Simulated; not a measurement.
# Rb2Li2Hf2, a composed functional: a self-consistent calculation at fixed positions

Program: an electronic-structure code (development build), plane waves with its own PAW datasets. The cell is a known structure type with other elements put in, at an estimated volume. It was generated, and needn't be a real material.

## Input

Lengths are in Å, energies in eV and positions fractional. Keys for the starting density, mixing and convergence are left out.

```yaml
crystal:
  lattice:
    - [2.684922, 4.650417, 0.0]
    - [-2.684922, 4.650417, 0.0]
    - [0.0, 0.0, 8.818974]
  atoms:
    - { symbol: Rb, position: [0.0, 0.0, 0.0] }
    - { symbol: Rb, position: [0.0, 0.0, 0.5] }
    - { symbol: Li, position: [0.6667, 0.6666, 0.25] }
    - { symbol: Li, position: [0.3334, 0.3333, 0.75] }
    - { symbol: Hf, position: [0.3333, 0.3334, 0.25] }
    - { symbol: Hf, position: [0.6666, 0.6667, 0.75] }
kpoints:
  mp_grid: { grid: [4, 4, 2], shift: [0.0, 0.0, 0.5] }
magnetization:
  spin_polarized: false
scf:
  occupations: { method: fermi_dirac }
  lower_state_search: "off"
hamiltonian:
  pseudopotentials: { kind: paw }
  xc: { exchange: r2scan, correlation: pbe }
basis:
  ecutwfc: 500
```

## Result

- Free energy: -38417.1487 eV per cell, -6402.8581 eV per atom (its zero depends on the PAW datasets)
- Energy extrapolated to zero smearing: -38416.9589 eV per cell
- Valence electrons: 76
- k-points at the start of the run: 7
- Spin: not polarised

Electrons near each atom are the smooth valence density's integral over a sphere (radii in Å: Rb 1.40, Li 1.40, Hf 1.40). The spheres may overlap, only waves up to 11 Å⁻¹ are summed, and the values aren't ionic charges.

| Atom | Electrons |
|---|---|
| Rb 1 | 7.51 |
| Rb 2 | 7.51 |
| Li 3 | 2.57 |
| Li 4 | 2.57 |
| Hf 5 | 23.59 |
| Hf 6 | 23.59 |

Long-wave Fourier components of the smooth valence density, as its integral over the cell times exp(-iG·r), in electrons:

| h k l | d, Å | Re | Im |
|---|---|---|---|
| 0 1 0 | 4.650 | -11.3 | 0.01 |
| 1 0 0 | 4.650 | -11.3 | -0.01 |
| 1 1 0 | 4.650 | -11.3 | 0.00 |
| 0 0 2 | 4.410 | -34.4 | 0.00 |
| 0 1 1 | 4.114 | -31.3 | 0.01 |
| 0 1 -1 | 4.114 | 31.3 | -0.01 |
| 1 0 1 | 4.114 | -31.3 | -0.01 |
| 1 0 -1 | 4.114 | 31.3 | 0.01 |
| 1 1 1 | 4.114 | 31.3 | 0.00 |
| 1 1 -1 | 4.114 | -31.3 | 0.00 |
| 0 1 2 | 3.200 | 28.8 | -0.01 |
| 0 1 -2 | 3.200 | 28.8 | -0.01 |
| 1 0 2 | 3.200 | 28.8 | 0.01 |
| 1 0 -2 | 3.200 | 28.8 | 0.01 |

This state isn't known to be the ground state.
